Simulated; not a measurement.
# Bi2O4LaYb, r2SCAN +U: a self-consistent calculation at fixed positions

Program: an electronic-structure code (development build), plane waves with its own PAW datasets. The cell is a known structure type with other elements put in, at an estimated volume. It was generated, and needn't be a real material.

## Input

Lengths are in Å, energies in eV and positions fractional. Keys for the starting density, mixing and convergence are left out.

```yaml
crystal:
  lattice:
    - [3.91173, 0.0, 0.0]
    - [0.0, 3.91173, 0.0]
    - [0.0, 0.0, 9.251553]
  atoms:
    - { symbol: Bi, position: [0.5, 0.5, 0.7284] }
    - { symbol: Bi, position: [0.5, 0.5, 0.2716] }
    - { symbol: O, position: [0.5, 0.0, 0.847] }
    - { symbol: O, position: [0.0, 0.5, 0.847] }
    - { symbol: O, position: [0.5, 0.0, 0.153] }
    - { symbol: O, position: [0.0, 0.5, 0.153] }
    - { symbol: La, position: [0.0, 0.0, 0.0] }
    - { symbol: Yb, position: [0.0, 0.0, 0.5] }
kpoints:
  mp_grid: { grid: [5, 5, 2], shift: [0.5, 0.5, 0.0] }
magnetization:
  spin_polarized: false
scf:
  occupations: { method: gaussian, width: 0.011 }
hamiltonian:
  pseudopotentials: { kind: paw }
  xc: r2scan
  hubbard:
    projectors: all-electron-ortho-atomic
    sites:
      - { species: La, l: d, u_eff: 6.93 }
      - { species: O, l: p, u_eff: 3.54 }
basis:
  ecutwfc: 500
```

## Result

- Free energy: -47159.4334 eV per cell, -5894.9292 eV per atom (its zero depends on the PAW datasets)
- Energy extrapolated to zero smearing: -47159.4332 eV per cell
- Valence electrons: 89
- k-points at the start of the run: 12
- Spin: not polarised

Electrons near each atom are the smooth valence density's integral over a sphere (radii in Å: Bi 1.40, O 0.95, La 1.40, Yb 1.40). The spheres may overlap, only waves up to 11 Å⁻¹ are summed, and the values aren't ionic charges.

| Atom | Electrons |
|---|---|
| Bi 1 | 12.79 |
| Bi 2 | 12.79 |
| O 3 | 5.82 |
| O 4 | 5.82 |
| O 5 | 5.82 |
| O 6 | 5.82 |
| La 7 | 8.24 |
| Yb 8 | 22.03 |

Eigenvalues of the Hubbard occupation matrices (for one spin):

- O 3 2p: 0.77 0.86 0.90
- O 4 2p: 0.77 0.86 0.90
- O 5 2p: 0.77 0.86 0.90
- O 6 2p: 0.77 0.86 0.90
- La 7 5d: 0.05 0.07 0.15 0.16 0.16

Long-wave Fourier components of the smooth valence density, as its integral over the cell times exp(-iG·r), in electrons:

| h k l | d, Å | Re | Im |
|---|---|---|---|
| 0 0 1 | 9.252 | -3.40 | 0.00 |
| 0 0 2 | 4.626 | -1.81 | 0.00 |
| 0 1 0 | 3.912 | 4.79 | 0.00 |
| 1 0 0 | 3.912 | 4.79 | 0.00 |
| 0 1 1 | 3.603 | -10.0 | 0.00 |
| 0 1 -1 | 3.603 | -10.0 | 0.00 |
| 1 0 1 | 3.603 | -10.0 | 0.00 |
| 1 0 -1 | 3.603 | -10.0 | 0.00 |
| 0 0 3 | 3.084 | -24.3 | 0.00 |
| 0 1 2 | 2.987 | 35.5 | 0.00 |
| 0 1 -2 | 2.987 | 35.5 | 0.00 |
| 1 0 2 | 2.987 | 35.5 | 0.00 |
| 1 0 -2 | 2.987 | 35.5 | 0.00 |
| 1 1 0 | 2.766 | 15.9 | 0.00 |

This state isn't known to be the ground state.
